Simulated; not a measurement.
# Ca2H2F2, LDA: a self-consistent calculation at fixed positions

Program: an electronic-structure code (development build), plane waves with its own PAW datasets. The cell is a known structure type with other elements put in, at an estimated volume. It was generated, and needn't be a real material.

## Input

Lengths are in Å, energies in eV and positions fractional. Keys for the starting density, mixing and convergence are left out.

```yaml
crystal:
  lattice:
    - [3.353233, 0.0, 0.0]
    - [0.0, 3.353233, 0.0]
    - [0.0, 0.0, 6.875952]
  atoms:
    - { symbol: Ca, position: [0.0, 0.5, 0.14] }
    - { symbol: Ca, position: [0.5, 0.0, 0.86] }
    - { symbol: H, position: [0.0, 0.0, 0.0] }
    - { symbol: H, position: [0.5, 0.5, 0.0] }
    - { symbol: F, position: [0.0, 0.5, 0.67] }
    - { symbol: F, position: [0.5, 0.0, 0.33] }
kpoints:
  mp_grid: { grid: [5, 5, 3], shift: [0.5, 0.5, 0.5] }
magnetization:
  spin_polarized: false
scf:
  occupations: { method: fermi_dirac, width: 0.0208 }
  lower_state_search: "off"
hamiltonian:
  pseudopotentials: { kind: paw }
  xc: lda
basis:
  ecutwfc: 420
```

## Result

- Free energy: -5168.2343 eV per cell, -861.3724 eV per atom (its zero depends on the PAW datasets)
- Energy extrapolated to zero smearing: -5168.2343 eV per cell
- Valence electrons: 36
- k-points at the start of the run: 12
- Spin: not polarised

Electrons near each atom are the smooth valence density's integral over a sphere (radii in Å: Ca 1.40, H 0.66, F 0.96). The spheres may overlap, only waves up to 11 Å⁻¹ are summed, and the values aren't ionic charges.

| Atom | Electrons |
|---|---|
| Ca 1 | 8.77 |
| Ca 2 | 8.77 |
| H 3 | 0.80 |
| H 4 | 0.80 |
| F 5 | 6.59 |
| F 6 | 6.59 |

Long-wave Fourier components of the smooth valence density, as its integral over the cell times exp(-iG·r), in electrons:

| h k l | d, Å | Re | Im |
|---|---|---|---|
| 0 0 1 | 6.876 | 6.35 | 0.00 |
| 0 0 2 | 3.438 | -6.71 | 0.00 |
| 0 1 1 | 3.014 | 0.00 | -0.99 |
| 0 1 -1 | 3.014 | 0.00 | 0.99 |
| 1 0 1 | 3.014 | 0.00 | 0.99 |
| 1 0 -1 | 3.014 | 0.00 | -0.99 |
| 0 1 2 | 2.401 | 0.00 | 17.0 |
| 0 1 -2 | 2.401 | 0.00 | -17.0 |
| 1 0 2 | 2.401 | 0.00 | -17.0 |
| 1 0 -2 | 2.401 | 0.00 | 17.0 |
| 1 1 0 | 2.371 | -16.9 | 0.00 |
| 1 -1 0 | 2.371 | -16.9 | 0.00 |
| 0 0 3 | 2.292 | 2.69 | 0.00 |
| 1 1 1 | 2.242 | 0.17 | 0.00 |

This state isn't known to be the ground state.
